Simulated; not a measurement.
# La7Au7Ga21, a composed functional: a self-consistent calculation at fixed positions

Program: an electronic-structure code (development build), plane waves with its own PAW datasets. The cell is a slab in vacuum. It was generated, and needn't be a real material.

## Input

Lengths are in Å, energies in eV and positions fractional. Keys for the starting density, mixing and convergence are left out.

```yaml
crystal:
  lattice:
    - [8.764415, 0.0, 0.0]
    - [0.998124, -4.256212, 0.0]
    - [0.0, 0.0, 30.729414]
  atoms:
    - { symbol: La, position: [0.524113, 0.327024, 0.046035] }
    - { symbol: La, position: [0.155743, 0.452675, 0.142018] }
    - { symbol: La, position: [0.776216, 0.617705, 0.213302] }
    - { symbol: La, position: [0.342697, 0.806047, 0.330148] }
    - { symbol: La, position: [0.936729, 0.955321, 0.427942] }
    - { symbol: La, position: [0.556538, 0.175784, 0.507603] }
    - { symbol: La, position: [0.156803, 0.381444, 0.599814] }
    - { symbol: Au, position: [0.818785, 0.601515, 0.029252] }
    - { symbol: Au, position: [0.425567, 0.775179, 0.122966] }
    - { symbol: Au, position: [0.068599, 0.001816, 0.212175] }
    - { symbol: Au, position: [0.622232, 0.151917, 0.317826] }
    - { symbol: Au, position: [0.225326, 0.390333, 0.396718] }
    - { symbol: Au, position: [0.843416, 0.574101, 0.491771] }
    - { symbol: Au, position: [0.429072, 0.77339, 0.588236] }
    - { symbol: Ga, position: [0.918284, 0.099261, 0.061165] }
    - { symbol: Ga, position: [0.55349, 0.243998, 0.164442] }
    - { symbol: Ga, position: [0.125244, 0.443652, 0.253252] }
    - { symbol: Ga, position: [0.734675, 0.630799, 0.346368] }
    - { symbol: Ga, position: [0.366188, 0.835984, 0.436052] }
    - { symbol: Ga, position: [0.951068, 0.972212, 0.533274] }
    - { symbol: Ga, position: [0.561442, 0.273043, 0.61555] }
    - { symbol: Ga, position: [0.106096, 0.494305, 0.018304] }
    - { symbol: Ga, position: [0.772095, 0.590925, 0.120828] }
    - { symbol: Ga, position: [0.313318, 0.870976, 0.209664] }
    - { symbol: Ga, position: [0.939989, 0.130092, 0.300378] }
    - { symbol: Ga, position: [0.539939, 0.21776, 0.388409] }
    - { symbol: Ga, position: [0.176059, 0.350768, 0.488079] }
    - { symbol: Ga, position: [0.784081, 0.604506, 0.577913] }
    - { symbol: Ga, position: [0.221494, 0.881563, 0.067251] }
    - { symbol: Ga, position: [0.823782, 0.013802, 0.152058] }
    - { symbol: Ga, position: [0.419005, 0.329572, 0.243696] }
    - { symbol: Ga, position: [0.072218, 0.498947, 0.334733] }
    - { symbol: Ga, position: [0.635622, 0.635111, 0.436514] }
    - { symbol: Ga, position: [0.268797, 0.870932, 0.528526] }
    - { symbol: Ga, position: [0.873863, 0.04539, 0.615429] }
kpoints:
  mp_grid: { grid: [2, 4, 1], shift: [0.5, 0.5, 0.0] }
magnetization:
  spin_polarized: false
scf:
  occupations: { method: fermi_dirac }
  lower_state_search: "off"
hamiltonian:
  pseudopotentials: { kind: paw }
  xc: { exchange: r2scan, correlation: pbe }
basis:
  ecutwfc: 500
```

## Result

- Free energy: -215572.6954 eV per cell, -6159.2199 eV per atom (its zero depends on the PAW datasets)
- Energy extrapolated to zero smearing: -215572.4315 eV per cell
- Valence electrons: 483
- k-points at the start of the run: 4
- Spin: not polarised

Electrons near each atom are the smooth valence density's integral over a sphere (radii in Å: La 1.40, Au 1.40, Ga 1.40). The spheres may overlap, only waves up to 11 Å⁻¹ are summed, and the values aren't ionic charges.

| Atom | Electrons |
|---|---|
| La 1 | 8.11 |
| La 2 | 8.17 |
| La 3 | 8.26 |
| La 4 | 8.19 |
| La 5 | 8.16 |
| La 6 | 8.17 |
| La 7 | 8.13 |
| Au 8 | 17.97 |
| Au 9 | 17.97 |
| Au 10 | 18.33 |
| Au 11 | 18.06 |
| Au 12 | 18.02 |
| Au 13 | 18.11 |
| Au 14 | 18.07 |
| Ga 15 | 12.09 |
| Ga 16 | 12.09 |
| Ga 17 | 12.26 |
| Ga 18 | 12.00 |
| Ga 19 | 12.07 |
| Ga 20 | 12.12 |
| Ga 21 | 11.98 |
| Ga 22 | 11.87 |
| Ga 23 | 12.22 |
| Ga 24 | 12.68 |
| Ga 25 | 11.93 |
| Ga 26 | 12.30 |
| Ga 27 | 12.00 |
| Ga 28 | 12.02 |
| Ga 29 | 12.19 |
| Ga 30 | 12.49 |
| Ga 31 | 12.09 |
| Ga 32 | 12.35 |
| Ga 33 | 12.31 |
| Ga 34 | 12.37 |
| Ga 35 | 12.06 |

Long-wave Fourier components of the smooth valence density, as its integral over the cell times exp(-iG·r), in electrons:

| h k l | d, Å | Re | Im |
|---|---|---|---|
| 0 0 1 | 30.729 | -93.3 | -190 |
| 0 0 2 | 15.365 | 61.7 | -77.3 |
| 0 0 3 | 10.243 | -18.1 | -1.38 |
| 1 0 0 | 8.533 | 9.03 | 4.78 |
| 1 0 1 | 8.222 | 6.23 | -0.61 |
| 1 0 -1 | 8.222 | 31.5 | 6.94 |
| 0 0 4 | 7.682 | -20.0 | -54.7 |
| 1 0 2 | 7.460 | 23.0 | 11.1 |
| 1 0 -2 | 7.460 | 0.72 | 17.9 |
| 1 0 3 | 6.556 | 11.8 | 26.5 |
| 1 0 -3 | 6.556 | -3.26 | 4.13 |
| 0 0 5 | 6.146 | 38.8 | -5.29 |
| 1 0 4 | 5.709 | 77.1 | -37.3 |
| 1 0 -4 | 5.709 | 34.4 | -1.77 |

This state isn't known to be the ground state.
